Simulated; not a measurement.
# Tl3Pd3Gd3, r2SCAN: a self-consistent calculation at fixed positions

Program: an electronic-structure code (development build), plane waves with its own PAW datasets. The cell is a slab in vacuum. It was generated, and needn't be a real material.

## Input

Lengths are in Å, energies in eV and positions fractional. Keys for the starting density, mixing and convergence are left out.

```yaml
crystal:
  lattice:
    - [8.76316, 0.0, 0.0]
    - [3.673491, -6.948823, 0.0]
    - [0.0, 0.0, 12.246592]
  atoms:
    - { symbol: Tl, position: [0.209404, 0.785148, 0.013082] }
    - { symbol: Tl, position: [0.604725, 0.05867, 0.157845] }
    - { symbol: Tl, position: [0.847943, 0.325566, 0.242117] }
    - { symbol: Pd, position: [0.944666, 0.017548, 0.068297] }
    - { symbol: Pd, position: [0.305852, 0.368627, 0.043656] }
    - { symbol: Pd, position: [0.555862, 0.73965, 0.11718] }
    - { symbol: Gd, position: [0.38009, 0.495287, 0.26677] }
    - { symbol: Gd, position: [0.251974, 0.063496, 0.221708] }
    - { symbol: Gd, position: [0.878799, 0.660062, 0.101492] }
kpoints:
  mp_grid: { grid: [3, 3, 1], shift: [0.5, 0.0, 0.0] }
magnetization:
  spin_polarized: false
scf:
  occupations: { method: fermi_dirac }
  lower_state_search: standard
hamiltonian:
  pseudopotentials: { kind: paw }
  xc: r2scan
basis:
  ecutwfc: 500
```

## Result

- Free energy: -83343.9812 eV per cell, -9260.4424 eV per atom (its zero depends on the PAW datasets)
- Valence electrons: 147
- Spin: not polarised

Electrons near each atom are the smooth valence density's integral over a sphere (radii in Å: Tl 1.40, Pd 1.40, Gd 1.40). The spheres may overlap, only waves up to 11 Å⁻¹ are summed, and the values aren't ionic charges.

| Atom | Electrons |
|---|---|
| Tl 1 | 11.46 |
| Tl 2 | 11.36 |
| Tl 3 | 11.26 |
| Pd 4 | 17.39 |
| Pd 5 | 17.10 |
| Pd 6 | 17.26 |
| Gd 7 | 15.75 |
| Gd 8 | 15.78 |
| Gd 9 | 15.86 |

Long-wave Fourier components of the smooth valence density, as the integral over the cell of the density times exp(-iG·r), in electrons:

| h k l | d, Å | Re | Im |
|---|---|---|---|
| 0 0 1 | 12.247 | 80.9 | -92.0 |
| 1 0 0 | 7.747 | -5.68 | -14.8 |
| 1 1 0 | 7.070 | 4.15 | 3.26 |
| 0 1 0 | 6.949 | 2.50 | 5.99 |
| 1 0 1 | 6.547 | 2.03 | 5.48 |
| 1 0 -1 | 6.547 | 8.94 | -16.4 |
| 0 0 2 | 6.123 | -3.66 | -66.8 |
| 1 1 1 | 6.123 | -9.77 | 11.7 |
| 1 1 -1 | 6.123 | 5.48 | 8.76 |
| 0 1 1 | 6.044 | 4.59 | 15.6 |
| 0 1 -1 | 6.044 | 12.3 | 16.7 |
| 1 0 2 | 4.804 | 29.0 | -2.35 |
| 1 0 -2 | 4.804 | 4.06 | -3.41 |
| 1 1 2 | 4.628 | 1.15 | 37.3 |

This state isn't known to be the ground state. Spin polarisation was switched off, and a magnetic state may lie much lower.
